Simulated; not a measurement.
# BaMg4Sn3, PBE0: a self-consistent calculation at fixed positions

Program: an electronic-structure code (development build), plane waves with its own PAW datasets. The cell is a known structure type with other elements put in, at an estimated volume. It was generated, and needn't be a real material.

## Input

Lengths are in Å, energies in eV and positions fractional. Keys for the starting density, mixing and convergence are left out.

```yaml
crystal:
  lattice:
    - [4.899311, 0.0, 0.0]
    - [0.0, 4.899311, 0.0]
    - [0.0, 0.0, 9.247733]
  atoms:
    - { symbol: Ba, position: [0.0, 0.0, 0.0] }
    - { symbol: Mg, position: [0.0, 0.5, 0.31879] }
    - { symbol: Mg, position: [0.5, 0.0, 0.31879] }
    - { symbol: Mg, position: [0.0, 0.5, 0.68121] }
    - { symbol: Mg, position: [0.5, 0.0, 0.68121] }
    - { symbol: Sn, position: [0.0, 0.0, 0.5] }
    - { symbol: Sn, position: [0.5, 0.5, 0.14723] }
    - { symbol: Sn, position: [0.5, 0.5, 0.85277] }
kpoints:
  mp_grid: { grid: [3, 3, 1], shift: [0, 0, 0] }
magnetization:
  spin_polarized: false
scf:
  occupations: { method: fermi_dirac }
hamiltonian:
  pseudopotentials: { kind: paw }
  xc: pbe0
basis:
  ecutwfc: 420
```

## Result

The hybrid ran on the mesh above. Its free energy and density were then corrected to a 4×4×2 mesh, by adding the change that a PBE run showed between the two meshes.

- Free energy: -31736.3891 eV per cell, -3967.0486 eV per atom (its zero depends on the PAW datasets)
- Valence electrons: 92
- k-points at the start of the run: 3
- Spin: not polarised

Electrons near each atom are the smooth valence density's integral over a sphere (radii in Å: Ba 1.40, Mg 1.40, Sn 1.40). The spheres may overlap, only waves up to 11 Å⁻¹ are summed, and the values aren't ionic charges.

| Atom | Electrons |
|---|---|
| Ba 1 | 7.34 |
| Mg 2 | 8.84 |
| Mg 3 | 8.84 |
| Mg 4 | 8.84 |
| Mg 5 | 8.84 |
| Sn 6 | 12.40 |
| Sn 7 | 12.40 |
| Sn 8 | 12.40 |

Long-wave Fourier components of the smooth valence density, as its integral over the cell times exp(-iG·r), in electrons:

| h k l | d, Å | Re | Im |
|---|---|---|---|
| 0 0 1 | 9.248 | -4.51 | 0.00 |
| 0 1 0 | 4.899 | -4.90 | 0.00 |
| 1 0 0 | 4.899 | -4.90 | 0.00 |
| 0 0 2 | 4.624 | -10.8 | 0.00 |
| 0 1 1 | 4.329 | -17.7 | 0.00 |
| 0 1 -1 | 4.329 | -17.7 | 0.00 |
| 1 0 1 | 4.329 | -17.7 | 0.00 |
| 1 0 -1 | 4.329 | -17.7 | 0.00 |
| 1 1 0 | 3.464 | 1.82 | 0.00 |
| 1 -1 0 | 3.464 | 1.82 | 0.00 |
| 0 1 2 | 3.363 | 18.2 | 0.00 |
| 0 1 -2 | 3.363 | 18.2 | 0.00 |
| 1 0 2 | 3.363 | 18.2 | 0.00 |
| 1 0 -2 | 3.363 | 18.2 | 0.00 |

This state isn't known to be the ground state.
